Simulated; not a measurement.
# Fe2Ti2O6, PBE +U: a self-consistent calculation at fixed positions

Program: an electronic-structure code (development build), plane waves with its own PAW datasets. The cell matches entry 9000908 of the Crystallography Open Database, at 0.990 times its volume per atom.

## Input

Lengths are in Å, energies in eV and positions fractional. Keys for the starting density, mixing and convergence are left out.

```yaml
crystal:
  lattice:
    - [2.55044556, 1.47250335, 4.70291159]
    - [-2.55044556, 1.47250335, 4.70291159]
    - [0.0, -2.94499673, 4.70291159]
  atoms:
    - { symbol: Fe, position: [0.3565, 0.3565, 0.3565], spin: 4.0 }
    - { symbol: Fe, position: [0.6435, 0.6435, 0.6435], spin: -4.0 }
    - { symbol: Ti, position: [0.14696, 0.14696, 0.14696], spin: 1.0 }
    - { symbol: Ti, position: [0.85304, 0.85304, 0.85304], spin: -1.0 }
    - { symbol: O, position: [0.56343, 0.95053, 0.22041] }
    - { symbol: O, position: [0.22041, 0.56343, 0.95053] }
    - { symbol: O, position: [0.95053, 0.22041, 0.56343] }
    - { symbol: O, position: [0.43657, 0.04947, 0.77959] }
    - { symbol: O, position: [0.77959, 0.43657, 0.04947] }
    - { symbol: O, position: [0.04947, 0.77959, 0.43657] }
kpoints:
  mp_grid: { grid: [4, 4, 4], shift: [0.0, 0.0, 0.0] }
magnetization:
  spin_polarized: true
scf:
  occupations: { method: fermi_dirac }
hamiltonian:
  pseudopotentials: { kind: paw }
  xc: pbe
  hubbard:
    projectors: all-electron-ortho-atomic
    sites:
      - { species: Fe, l: d, u_eff: 6.07 }
      - { species: Ti, l: d, u_eff: 4.31 }
basis:
  ecutwfc: 420
```

## Result

- Free energy: -17362.0218 eV per cell, -1736.2022 eV per atom (its zero depends on the PAW datasets)
- Energy extrapolated to zero smearing: -17362.0218 eV per cell
- Valence electrons: 92
- k-points at the start of the run: 36 (the crystal's symmetry wasn't imposed)
- Spin: collinear
- Total spin moment of the cell: about 0.0 μB

Electrons near each atom are the smooth valence density's integral over a sphere (radii in Å: Fe 1.40, Ti 1.40, O 0.95). The spheres may overlap, only waves up to 11 Å⁻¹ are summed, and the values aren't ionic charges. The spin moments are the program's own, from other spheres that don't overlap.

| Atom | Electrons | Spin moment, μB |
|---|---|---|
| Fe 1 | 15.36 | 3.44 |
| Fe 2 | 15.36 | -3.44 |
| Ti 3 | 11.96 | -0.01 |
| Ti 4 | 11.96 | 0.01 |
| O 5 | 5.79 | 0.00 |
| O 6 | 5.79 | 0.00 |
| O 7 | 5.79 | 0.00 |
| O 8 | 5.79 | 0.00 |
| O 9 | 5.79 | 0.00 |
| O 10 | 5.79 | 0.00 |

Long-wave Fourier components of the smooth valence density, as its integral over the cell times exp(-iG·r), in electrons:

| h k l | d, Å | Re | Im |
|---|---|---|---|
| 1 1 1 | 4.703 | 4.07 | 0.00 |
| 0 1 0 | 4.216 | -3.34 | 0.00 |
| 1 0 0 | 4.216 | -3.31 | 0.00 |
| 0 0 1 | 4.216 | -3.32 | 0.00 |
| 1 1 0 | 3.744 | -13.4 | 0.00 |
| 0 1 1 | 3.744 | -13.4 | 0.00 |
| 1 0 1 | 3.744 | -13.3 | 0.00 |
| 1 2 1 | 2.756 | -28.4 | 0.00 |
| 2 1 1 | 2.756 | -28.3 | 0.00 |
| 1 1 2 | 2.756 | -28.2 | 0.00 |
| 1 -1 0 | 2.550 | 21.3 | 0.00 |
| 0 1 -1 | 2.550 | 21.4 | 0.00 |
| 1 0 -1 | 2.550 | 21.3 | 0.00 |
| 2 2 1 | 2.378 | 1.73 | 0.00 |

This state isn't known to be the ground state.
